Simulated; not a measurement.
# MnCo, LDA: a self-consistent calculation at fixed positions

Program: an electronic-structure code (development build), plane waves with its own PAW datasets. The cell is a known structure type with other elements put in, at an estimated volume, with no exact symmetry. It was generated, and needn't be a real material.

## Input

Lengths are in Å, energies in eV and positions fractional. Keys for the starting density, mixing and convergence are left out.

```yaml
crystal:
  lattice:
    - [2.47917084, 0.06244549, -0.02094338]
    - [0.04419808, 2.51212424, -0.04278787]
    - [-0.03320373, 0.04525976, 3.53647478]
  atoms:
    - { symbol: Mn, position: [0.030421666, 0.965592817, 0.968787366], spin: 2.88, spin_axis: [0.22041, -0.36135, 0.90601] }
    - { symbol: Co, position: [0.548367771, 0.531453541, 0.489909975], spin: 1.92, spin_axis: [0.12969, 0.62515, 0.76965] }
kpoints:
  mp_grid: { grid: [7, 7, 5], shift: [0.0, 0.5, 0.5] }
magnetization:
  noncollinear: true
  spin_orbit: false
scf:
  occupations: { method: fermi_dirac, width: 0.0439 }
hamiltonian:
  pseudopotentials: { kind: paw }
  xc: lda
basis:
  ecutwfc: 420
```

## Result

The moments were held by a constraint that the input above leaves out: spin_locking {"lock_directions": true}.

- Free energy: -8903.8407 eV per cell, -4451.9203 eV per atom (its zero depends on the PAW datasets)
- Energy extrapolated to zero smearing: -8903.8335 eV per cell
- Valence electrons: 32
- k-points at the start of the run: 123
- Spin: spinor wavefunctions
- Total spin moment of the cell: about (0.2, -0.3, 0.7) μB

Electrons near each atom are the smooth valence density's integral over a sphere (radii in Å: Mn 1.40, Co 1.39). The spheres may overlap, only waves up to 11 Å⁻¹ are summed, and the values aren't ionic charges. The spin moments are the program's own, under a smooth weight round each atom that overlaps its neighbours', so an atom can show some of a neighbour's spin and they needn't add up to the total.

| Atom | Electrons | Spin moment (x, y, z), μB |
|---|---|---|
| Mn 1 | 15.08 | 0.17, -0.28, 0.70 |
| Co 2 | 17.19 | 0.00, -0.01, 0.01 |

Long-wave Fourier components of the smooth valence density, as its integral over the cell times exp(-iG·r), in electrons:

| h k l | d, Å | Re | Im |
|---|---|---|---|
| 0 0 1 | 3.536 | -2.38 | 1.37 |
| 0 1 0 | 2.510 | -2.18 | 4.21 |
| 1 0 0 | 2.477 | -1.83 | 1.65 |
| 0 1 -1 | 2.051 | 17.0 | -2.35 |
| 1 0 -1 | 2.046 | 16.1 | -6.34 |
| 0 1 1 | 2.044 | 16.5 | 1.74 |
| 1 0 1 | 2.013 | 16.7 | -2.24 |
| 1 1 0 | 1.802 | 14.1 | -3.99 |
| 0 0 2 | 1.768 | 14.4 | 3.54 |
| 1 -1 0 | 1.727 | 14.0 | -3.35 |
| 1 1 -1 | 1.616 | -0.85 | 3.14 |
| 1 1 1 | 1.596 | -1.38 | 4.45 |
| 1 -1 -1 | 1.558 | -2.79 | -1.84 |
| 1 -1 1 | 1.546 | -2.04 | -0.82 |
